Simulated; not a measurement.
# F4Pd2, a composed functional: a self-consistent calculation at fixed positions

Program: an electronic-structure code (development build), plane waves with its own PAW datasets. The cell is a known structure type with other elements put in, at an estimated volume. It was generated, and needn't be a real material.

## Input

Lengths are in Å, energies in eV and positions fractional. Keys for the starting density, mixing and convergence are left out.

```yaml
crystal:
  lattice:
    - [3.25903564, 0.0, 0.0]
    - [-1.62951732, 2.82240942, 0.0]
    - [0.0, 0.0, 8.7468313]
  atoms:
    - { symbol: F, position: [0.3333, 0.6667, 0.375], spin: 0.0 }
    - { symbol: F, position: [0.6666, 0.3333, 0.875], spin: 0.0 }
    - { symbol: F, position: [0.0, 0.0, 0.625], spin: 0.0 }
    - { symbol: F, position: [0.0, 0.0, 0.125], spin: 0.0 }
    - { symbol: Pd, position: [0.3333, 0.6667, 0.0], spin: 1.0 }
    - { symbol: Pd, position: [0.6666, 0.3333, 0.5], spin: -1.0 }
kpoints:
  mp_grid: { grid: [6, 6, 2], shift: [0, 0, 0] }
magnetization:
  spin_polarized: true
scf:
  occupations: { method: fermi_dirac }
hamiltonian:
  pseudopotentials: { kind: paw }
  xc: { exchange: pbe, correlation: pbe, exx: { coeff: 0.362 } }
basis:
  ecutwfc: 420
```

## Result

- Free energy: -17180.9185 eV per cell, -2863.4864 eV per atom (its zero depends on the PAW datasets)
- Energy extrapolated to zero smearing: -17180.9185 eV per cell
- Valence electrons: 64
- k-points at the start of the run: 40
- Spin: collinear
- Total spin moment of the cell: about 0.0 μB

Electrons near each atom are the smooth valence density's integral over a sphere (radii in Å: F 0.96, Pd 1.40). The spheres may overlap, only waves up to 11 Å⁻¹ are summed, and the values aren't ionic charges. The spin moments are the program's own, from other spheres that don't overlap.

| Atom | Electrons | Spin moment, μB |
|---|---|---|
| F 1 | 6.75 | -0.18 |
| F 2 | 6.75 | 0.18 |
| F 3 | 6.74 | -0.18 |
| F 4 | 6.74 | 0.18 |
| Pd 5 | 16.89 | 1.50 |
| Pd 6 | 16.89 | -1.50 |

Long-wave Fourier components of the smooth valence density, as the integral over the cell of the density times exp(-iG·r), in electrons:

| h k l | d, Å | Re | Im |
|---|---|---|---|
| 0 0 2 | 4.373 | 28.3 | 0.00 |
| 0 1 0 | 2.822 | -5.63 | 0.00 |
| 1 0 0 | 2.822 | -5.64 | 0.00 |
| 1 -1 0 | 2.822 | -5.64 | 0.00 |
| 0 1 1 | 2.686 | 6.32 | 11.9 |
| 0 1 -1 | 2.686 | -6.32 | 11.9 |
| 1 0 1 | 2.686 | -6.31 | -11.9 |
| 1 0 -1 | 2.686 | 6.32 | -11.9 |
| 1 -1 1 | 2.686 | 6.31 | 11.9 |
| 1 -1 -1 | 2.686 | -6.32 | 11.9 |
| 0 1 2 | 2.372 | -9.29 | -14.1 |
| 0 1 -2 | 2.372 | -9.29 | 14.1 |
| 1 0 2 | 2.372 | -9.30 | -14.1 |
| 1 0 -2 | 2.372 | -9.30 | 14.1 |

This state isn't known to be the ground state.
